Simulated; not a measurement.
# F6ScNa, PBE: a self-consistent calculation at fixed positions

Program: an electronic-structure code (development build), plane waves with its own PAW datasets. The cell is a known structure type with other elements put in, at an estimated volume. It was generated, and needn't be a real material.

## Input

Lengths are in Å, energies in eV and positions fractional. Keys for the starting density, mixing and convergence are left out.

```yaml
crystal:
  lattice:
    - [0.0, 4.19254, 4.19254]
    - [4.19254, 0.0, 4.19254]
    - [4.19254, 4.19254, 0.0]
  atoms:
    - { symbol: F, position: [0.788, 0.212, 0.212] }
    - { symbol: F, position: [0.212, 0.788, 0.212] }
    - { symbol: F, position: [0.212, 0.788, 0.788] }
    - { symbol: F, position: [0.788, 0.212, 0.788] }
    - { symbol: F, position: [0.212, 0.212, 0.788] }
    - { symbol: F, position: [0.788, 0.788, 0.212] }
    - { symbol: Sc, position: [0.0, 0.0, 0.0] }
    - { symbol: Na, position: [0.5, 0.5, 0.5] }
kpoints:
  mp_grid: { grid: [4, 4, 4], shift: [0.0, 0.0, 0.0] }
magnetization:
  spin_polarized: false
scf:
  occupations: { method: fermi_dirac, width: 0.0879 }
  lower_state_search: "off"
hamiltonian:
  pseudopotentials: { kind: paw }
  xc: pbe
basis:
  ecutwfc: 420
```

## Result

- Free energy: -8471.7063 eV per cell, -1058.9633 eV per atom (its zero depends on the PAW datasets)
- Energy extrapolated to zero smearing: -8471.5087 eV per cell
- Valence electrons: 62
- k-points at the start of the run: 8
- Spin: not polarised

Electrons near each atom are the smooth valence density's integral over a sphere (radii in Å: F 0.96, Sc 1.40, Na 1.40). The spheres may overlap, only waves up to 11 Å⁻¹ are summed, and the values aren't ionic charges.

| Atom | Electrons |
|---|---|
| F 1 | 6.66 |
| F 2 | 6.66 |
| F 3 | 6.66 |
| F 4 | 6.66 |
| F 5 | 6.66 |
| F 6 | 6.66 |
| Sc 7 | 13.03 |
| Na 8 | 8.22 |

Long-wave Fourier components of the smooth valence density, as its integral over the cell times exp(-iG·r), in electrons:

| h k l | d, Å | Re | Im |
|---|---|---|---|
| 0 0 1 | 4.841 | 9.85 | 0.00 |
| 0 1 0 | 4.841 | 9.85 | 0.00 |
| 1 0 0 | 4.841 | 9.85 | 0.00 |
| 1 1 1 | 4.841 | 9.85 | 0.00 |
| 0 1 1 | 4.192 | 29.0 | 0.00 |
| 1 0 1 | 4.192 | 29.0 | 0.00 |
| 1 1 0 | 4.192 | 29.0 | 0.00 |
| 1 2 1 | 2.965 | 4.57 | 0.00 |
| 2 1 1 | 2.965 | 4.57 | 0.00 |
| 0 1 -1 | 2.965 | 4.57 | 0.00 |
| 1 0 -1 | 2.965 | 4.57 | 0.00 |
| 1 1 2 | 2.965 | 4.57 | 0.00 |
| 1 -1 0 | 2.965 | 4.57 | 0.00 |
| 0 1 2 | 2.528 | -2.46 | 0.00 |

This state isn't known to be the ground state.
